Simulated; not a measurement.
# Au2TmIn, PBEsol: a self-consistent calculation at fixed positions

Program: an electronic-structure code (development build), plane waves with its own PAW datasets. The cell is strained, with displaced atoms. It was generated, and needn't be a real material.

## Input

Lengths are in Å, energies in eV and positions fractional. Keys for the starting density, mixing and convergence are left out.

```yaml
crystal:
  lattice:
    - [0.04674, 3.28185, 3.278999]
    - [3.420896, -0.055504, 3.381242]
    - [3.405086, 3.368284, -0.039694]
  atoms:
    - { symbol: Au, position: [0.280054, 0.218534, 0.251218] }
    - { symbol: Au, position: [0.774672, 0.680289, 0.763257] }
    - { symbol: Tm, position: [0.535891, 0.532984, 0.442014] }
    - { symbol: In, position: [0.028748, 0.016272, 0.970271] }
kpoints:
  mp_grid: { grid: [5, 5, 5], shift: [0.0, 0.0, 0.0] }
magnetization:
  spin_polarized: false
scf:
  occupations: { method: fermi_dirac, width: 0.0136 }
  lower_state_search: "off"
hamiltonian:
  pseudopotentials: { kind: paw }
  xc: pbesol
basis:
  ecutwfc: 420
```

## Result

- Free energy: -44336.7167 eV per cell, -11084.1792 eV per atom (its zero depends on the PAW datasets)
- Energy extrapolated to zero smearing: -44336.7101 eV per cell
- Valence electrons: 74
- k-points at the start of the run: 63
- Spin: not polarised

Electrons near each atom are the smooth valence density's integral over a sphere (radii in Å: Au 1.40, Tm 1.40, In 1.40). The spheres may overlap, only waves up to 11 Å⁻¹ are summed, and the values aren't ionic charges.

| Atom | Electrons |
|---|---|
| Au 1 | 18.01 |
| Au 2 | 18.02 |
| Tm 3 | 21.17 |
| In 4 | 11.61 |

Long-wave Fourier components of the smooth valence density, as the integral over the cell of the density times exp(-iG·r), in electrons:

| h k l | d, Å | Re | Im |
|---|---|---|---|
| 0 1 0 | 3.951 | -11.7 | 1.73 |
| 0 0 1 | 3.927 | -6.72 | -4.79 |
| 1 1 1 | 3.864 | -6.02 | 0.64 |
| 1 0 0 | 3.793 | -8.91 | 2.43 |
| 0 1 1 | 3.389 | 0.16 | -3.60 |
| 1 0 1 | 3.350 | -0.15 | 7.93 |
| 1 1 0 | 3.347 | -1.95 | -13.1 |
| 0 1 -1 | 2.420 | 34.4 | -2.57 |
| 1 2 1 | 2.404 | 35.4 | 2.45 |
| 1 1 2 | 2.394 | 37.2 | 5.50 |
| 1 -1 0 | 2.371 | 35.2 | -9.19 |
| 1 0 -1 | 2.359 | 34.4 | -11.8 |
| 2 1 1 | 2.319 | 35.6 | -6.64 |
| 1 2 0 | 2.054 | -1.69 | 6.98 |

This state isn't known to be the ground state. Spin polarisation was switched off, and a magnetic state may lie much lower.
